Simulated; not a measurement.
# Pd2Te4, PBE with spin-orbit coupling: a self-consistent calculation at fixed positions

Program: an electronic-structure code (development build), plane waves with its own PAW datasets. The cell is strained, with displaced atoms. It was generated, and needn't be a real material.

## Input

Lengths are in Å, energies in eV and positions fractional. Keys for the starting density, mixing and convergence are left out.

```yaml
crystal:
  lattice:
    - [2.126986, 3.444428, -5.177376]
    - [-2.095283, 3.48334, 0.038997]
    - [2.092831, 3.53914, 5.22849]
  atoms:
    - { symbol: Pd, position: [0.001419, 0.978269, 0.02852] }
    - { symbol: Pd, position: [0.508038, 0.987333, 0.491062] }
    - { symbol: Te, position: [0.037511, 0.354911, 0.294843] }
    - { symbol: Te, position: [0.555456, 0.327222, 0.796679] }
    - { symbol: Te, position: [0.460901, 0.703797, 0.211427] }
    - { symbol: Te, position: [0.983087, 0.659949, 0.699438] }
kpoints:
  mp_grid: { grid: [3, 5, 3], shift: [0.5, 0.5, 0.5] }
magnetization:
  noncollinear: true
  spin_orbit: true
scf:
  occupations: { method: fermi_dirac }
hamiltonian:
  pseudopotentials: { kind: paw_fr }
  xc: pbe
basis:
  ecutwfc: 420
```

## Result

- Free energy: -41882.0468 eV per cell, -6980.3411 eV per atom (its zero depends on the PAW datasets)
- Energy extrapolated to zero smearing: -41881.9891 eV per cell
- Valence electrons: 100
- k-points at the start of the run: 23
- Spin: spinor wavefunctions, with every site's spin moment under 0.01 μB

Electrons near each atom are the smooth valence density's integral over a sphere (radii in Å: Pd 1.40, Te 1.40). The spheres may overlap, only waves up to 11 Å⁻¹ are summed, and the values aren't ionic charges.

| Atom | Electrons |
|---|---|
| Pd 1 | 17.42 |
| Pd 2 | 17.41 |
| Te 3 | 14.09 |
| Te 4 | 14.05 |
| Te 5 | 14.11 |
| Te 6 | 13.98 |

Long-wave Fourier components of the smooth valence density, as its integral over the cell times exp(-iG·r), in electrons:

| h k l | d, Å | Re | Im |
|---|---|---|---|
| 0 0 1 | 5.940 | -1.07 | -4.05 |
| 1 0 0 | 5.918 | 0.79 | 0.27 |
| 1 0 -1 | 5.202 | 27.8 | 1.22 |
| 0 1 1 | 3.809 | 4.01 | -4.19 |
| 1 1 0 | 3.759 | -1.77 | 0.98 |
| 1 0 1 | 3.608 | 4.91 | -1.05 |
| 0 1 0 | 3.595 | 5.76 | 4.21 |
| 1 1 1 | 3.487 | 3.99 | 3.47 |
| 1 0 -2 | 3.131 | 0.72 | 7.86 |
| 2 0 -1 | 3.121 | -5.37 | 4.15 |
| 1 -1 -1 | 2.978 | -8.12 | -2.53 |
| 0 0 2 | 2.970 | -8.97 | -2.49 |
| 2 0 0 | 2.959 | 55.4 | -5.17 |
| 1 1 -1 | 2.937 | 55.0 | -0.95 |

This state isn't known to be the ground state.
